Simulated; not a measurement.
# F5OSrPb, PBE: a self-consistent calculation at fixed positions

Program: an electronic-structure code (development build), plane waves with its own PAW datasets. The cell is a crystal's, with a point defect. It was generated, and needn't be a real material.

## Input

Lengths are in Å, energies in eV and positions fractional. Keys for the starting density, mixing and convergence are left out.

```yaml
crystal:
  lattice:
    - [0.025695, 4.057847, 4.122992]
    - [4.192783, -0.064756, 4.213443]
    - [4.324436, 4.279951, -0.19641]
  atoms:
    - { symbol: F, position: [0.758634, 0.2392, 0.245845] }
    - { symbol: F, position: [0.252798, 0.748662, 0.24306] }
    - { symbol: F, position: [0.242505, 0.742969, 0.753604] }
    - { symbol: F, position: [0.762359, 0.254322, 0.734143] }
    - { symbol: F, position: [0.252663, 0.250898, 0.743389] }
    - { symbol: O, position: [0.751922, 0.751337, 0.24497] }
    - { symbol: Sr, position: [0.495065, 0.500312, 0.509512] }
    - { symbol: Pb, position: [0.001175, 0.996405, 0.991659] }
kpoints:
  mp_grid: { grid: [4, 4, 4], shift: [0.0, 0.0, 0.5] }
magnetization:
  spin_polarized: false
scf:
  occupations: { method: fermi_dirac }
  lower_state_search: "off"
hamiltonian:
  pseudopotentials: { kind: paw }
  xc: pbe
basis:
  ecutwfc: 420
```

## Result

- Free energy: -20058.7939 eV per cell, -2507.3492 eV per atom (its zero depends on the PAW datasets)
- Energy extrapolated to zero smearing: -20058.6800 eV per cell
- Valence electrons: 65
- k-points at the start of the run: 32
- Spin: not polarised

Electrons near each atom are the smooth valence density's integral over a sphere (radii in Å: F 0.96, O 0.95, Sr 1.40, Pb 1.40). The spheres may overlap, only waves up to 11 Å⁻¹ are summed, and the values aren't ionic charges.

| Atom | Electrons |
|---|---|
| F 1 | 6.70 |
| F 2 | 6.71 |
| F 3 | 6.75 |
| F 4 | 6.75 |
| F 5 | 6.71 |
| O 6 | 5.42 |
| Sr 7 | 8.71 |
| Pb 8 | 12.13 |

Long-wave Fourier components of the smooth valence density, as its integral over the cell times exp(-iG·r), in electrons:

| h k l | d, Å | Re | Im |
|---|---|---|---|
| 0 0 1 | 5.105 | 3.15 | 1.99 |
| 0 1 0 | 4.899 | 3.19 | -0.82 |
| 1 1 1 | 4.800 | 3.35 | -0.18 |
| 1 0 0 | 4.759 | 4.24 | -1.37 |
| 1 1 0 | 4.258 | 29.7 | 0.54 |
| 0 1 1 | 4.243 | 27.4 | 0.72 |
| 1 0 1 | 4.192 | 27.3 | 0.18 |
| 0 1 -1 | 3.093 | 2.41 | 2.03 |
| 1 0 -1 | 3.041 | 2.22 | -0.74 |
| 1 1 2 | 3.037 | 0.06 | -0.59 |
| 1 2 1 | 2.971 | 2.18 | -0.72 |
| 1 -1 0 | 2.930 | -0.07 | 0.93 |
| 2 1 1 | 2.892 | 1.96 | 1.34 |
| 1 1 -1 | 2.638 | 2.49 | 0.67 |

This state isn't known to be the ground state.
